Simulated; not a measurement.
# Ca2P4In4, PBE0: a self-consistent calculation at fixed positions

Program: an electronic-structure code (development build), plane waves with its own PAW datasets. The cell is a crystal's, with a point defect. It was generated, and needn't be a real material. It carries a charge of -2 e.

## Input

Lengths are in Å, energies in eV and positions fractional. Keys for the starting density, mixing and convergence are left out.

```yaml
crystal:
  lattice:
    - [2.067569, 3.527825, -0.003599]
    - [-2.03505, 3.50905, 0.020702]
    - [-0.105179, 0.04274, 17.474394]
  atoms:
    - { symbol: Ca, position: [0.040964, 0.941316, 0.506234] }
    - { symbol: Ca, position: [0.022564, 0.961397, 0.994888] }
    - { symbol: P, position: [0.65879, 0.6428, 0.326828] }
    - { symbol: In, position: [0.400362, 0.272153, 0.829223] }
    - { symbol: In, position: [0.647749, 0.702233, 0.174067] }
    - { symbol: In, position: [0.320151, 0.312089, 0.678268] }
    - { symbol: In, position: [0.341284, 0.330409, 0.384642] }
    - { symbol: P, position: [0.602021, 0.709543, 0.890169] }
    - { symbol: P, position: [0.339338, 0.384313, 0.105538] }
    - { symbol: P, position: [0.669888, 0.690451, 0.604812] }
kpoints:
  mp_grid: { grid: [3, 3, 1], shift: [0, 0, 0] }
magnetization:
  spin_polarized: false
scf:
  occupations: { method: fermi_dirac, width: 0.1436 }
hamiltonian:
  pseudopotentials: { kind: paw }
  xc: pbe0
total_charge: -2
basis:
  ecutwfc: 420
```

## Result

The hybrid ran on the mesh above. Its free energy and density were then corrected to a 5×5×1 mesh, by adding the change that a PBE run showed between the two meshes.

- Free energy: -29051.6107 eV per cell, -2905.1611 eV per atom (its zero depends on the PAW datasets)
- Valence electrons: 94
- k-points at the start of the run: 5
- Spin: not polarised

Electrons near each atom are the smooth valence density's integral over a sphere (radii in Å: Ca 1.40, P 1.39, In 1.40). The spheres may overlap, only waves up to 11 Å⁻¹ are summed, and the values aren't ionic charges.

| Atom | Electrons |
|---|---|
| Ca 1 | 8.52 |
| Ca 2 | 8.51 |
| P 3 | 4.61 |
| In 4 | 11.76 |
| In 5 | 11.57 |
| In 6 | 11.57 |
| In 7 | 11.72 |
| P 8 | 4.82 |
| P 9 | 4.62 |
| P 10 | 4.64 |

Long-wave Fourier components of the smooth valence density, as the integral over the cell of the density times exp(-iG·r), in electrons:

| h k l | d, Å | Re | Im |
|---|---|---|---|
| 0 0 1 | 17.473 | -1.68 | 2.36 |
| 0 0 2 | 8.737 | -0.80 | 2.11 |
| 0 0 3 | 5.824 | -2.97 | -5.13 |
| 0 0 4 | 4.368 | -14.1 | 7.15 |
| 1 0 0 | 3.558 | -14.2 | -12.1 |
| 0 1 0 | 3.530 | -4.18 | -6.98 |
| 1 1 0 | 3.518 | -10.2 | 11.8 |
| 0 0 5 | 3.495 | 8.05 | 1.29 |
| 1 0 -1 | 3.492 | -12.4 | 8.32 |
| 1 0 1 | 3.481 | 9.61 | 5.74 |
| 0 1 1 | 3.469 | 16.9 | 8.92 |
| 1 1 1 | 3.452 | -9.37 | -6.97 |
| 0 1 -1 | 3.451 | -11.8 | 2.93 |
| 1 1 -1 | 3.446 | 13.2 | -3.62 |

This state isn't known to be the ground state.
